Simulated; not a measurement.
# Ag6Ca10, a composed functional: a self-consistent calculation at fixed positions

Program: an electronic-structure code (development build), plane waves with its own PAW datasets. The cell is a slab in vacuum. It was generated, and needn't be a real material.

## Input

Lengths are in Å, energies in eV and positions fractional. Keys for the starting density, mixing and convergence are left out.

```yaml
crystal:
  lattice:
    - [8.054343, 0.0, 0.0]
    - [-3.81976, -8.505862, 0.0]
    - [0.0, 0.0, 23.93400545]
  atoms:
    - { symbol: Ag, position: [0.377067, 0.687045, 0.47229839] }
    - { symbol: Ag, position: [0.009128, 0.876186, 0.62529141] }
    - { symbol: Ca, position: [0.204096, 0.28983, 0.54965787] }
    - { symbol: Ca, position: [0.551068, 0.066275, 0.3961137] }
    - { symbol: Ag, position: [0.536796, 0.235559, 0.51133556] }
    - { symbol: Ag, position: [0.136334, 0.014449, 0.35514323] }
    - { symbol: Ag, position: [0.848451, 0.329641, 0.58912068] }
    - { symbol: Ag, position: [0.950376, 0.12576, 0.43027863] }
    - { symbol: Ca, position: [0.358136, 0.37058, 0.39865117] }
    - { symbol: Ca, position: [0.693116, 0.588187, 0.55421829] }
    - { symbol: Ca, position: [0.236686, 0.658381, 0.6068837] }
    - { symbol: Ca, position: [0.911777, 0.439149, 0.45403022] }
    - { symbol: Ca, position: [0.698651, 0.963636, 0.54401543] }
    - { symbol: Ca, position: [0.739218, 0.76832, 0.39262206] }
    - { symbol: Ca, position: [0.466611, 0.118595, 0.64485677] }
    - { symbol: Ca, position: [0.152264, 0.897518, 0.49190195] }
kpoints:
  mp_grid: { grid: [3, 2, 1], shift: [0.0, 0.0, 0.0] }
magnetization:
  spin_polarized: false
scf:
  occupations: { method: fermi_dirac, width: 0.0237 }
  lower_state_search: "off"
hamiltonian:
  pseudopotentials: { kind: paw }
  xc: { exchange: { rpbe: 0.73, slater: 0.27 }, correlation: lda }
efield:
  axis: 3
  dipole_correction: true
basis:
  ecutwfc: 420
```

## Result

- Free energy: -63834.0583 eV per cell, -3989.6286 eV per atom (its zero depends on the PAW datasets)
- Energy extrapolated to zero smearing: -63834.0398 eV per cell
- Valence electrons: 214
- k-points at the start of the run: 4
- Spin: not polarised

Electrons near each atom are the smooth valence density's integral over a sphere (radii in Å: Ag 1.40, Ca 1.40). The spheres may overlap, only waves up to 11 Å⁻¹ are summed, and the values aren't ionic charges.

| Atom | Electrons |
|---|---|
| Ag 1 | 18.00 |
| Ag 2 | 17.96 |
| Ca 3 | 8.36 |
| Ca 4 | 8.34 |
| Ag 5 | 18.07 |
| Ag 6 | 18.00 |
| Ag 7 | 18.03 |
| Ag 8 | 18.06 |
| Ca 9 | 8.31 |
| Ca 10 | 8.36 |
| Ca 11 | 8.31 |
| Ca 12 | 8.34 |
| Ca 13 | 8.35 |
| Ca 14 | 8.34 |
| Ca 15 | 8.31 |
| Ca 16 | 8.34 |

Long-wave Fourier components of the smooth valence density, as the integral over the cell of the density times exp(-iG·r), in electrons:

| h k l | d, Å | Re | Im |
|---|---|---|---|
| 0 0 1 | 23.934 | -180 | 0.17 |
| 0 0 2 | 11.967 | 98.8 | -0.70 |
| 0 1 0 | 8.506 | 32.1 | -18.5 |
| 0 1 1 | 8.015 | -23.5 | 4.83 |
| 0 1 -1 | 8.015 | -16.1 | 29.4 |
| 0 0 3 | 7.978 | -15.1 | 0.99 |
| 1 0 0 | 7.348 | 13.6 | -3.05 |
| 1 -1 0 | 7.210 | 3.55 | -11.7 |
| 1 0 1 | 7.024 | -16.0 | 0.95 |
| 1 0 -1 | 7.024 | 2.57 | -2.39 |
| 0 1 2 | 6.933 | -2.89 | 4.74 |
| 0 1 -2 | 6.933 | -11.3 | -31.4 |
| 1 -1 1 | 6.904 | 11.5 | -16.7 |
| 1 -1 -1 | 6.904 | -8.69 | 24.2 |

This state isn't known to be the ground state.
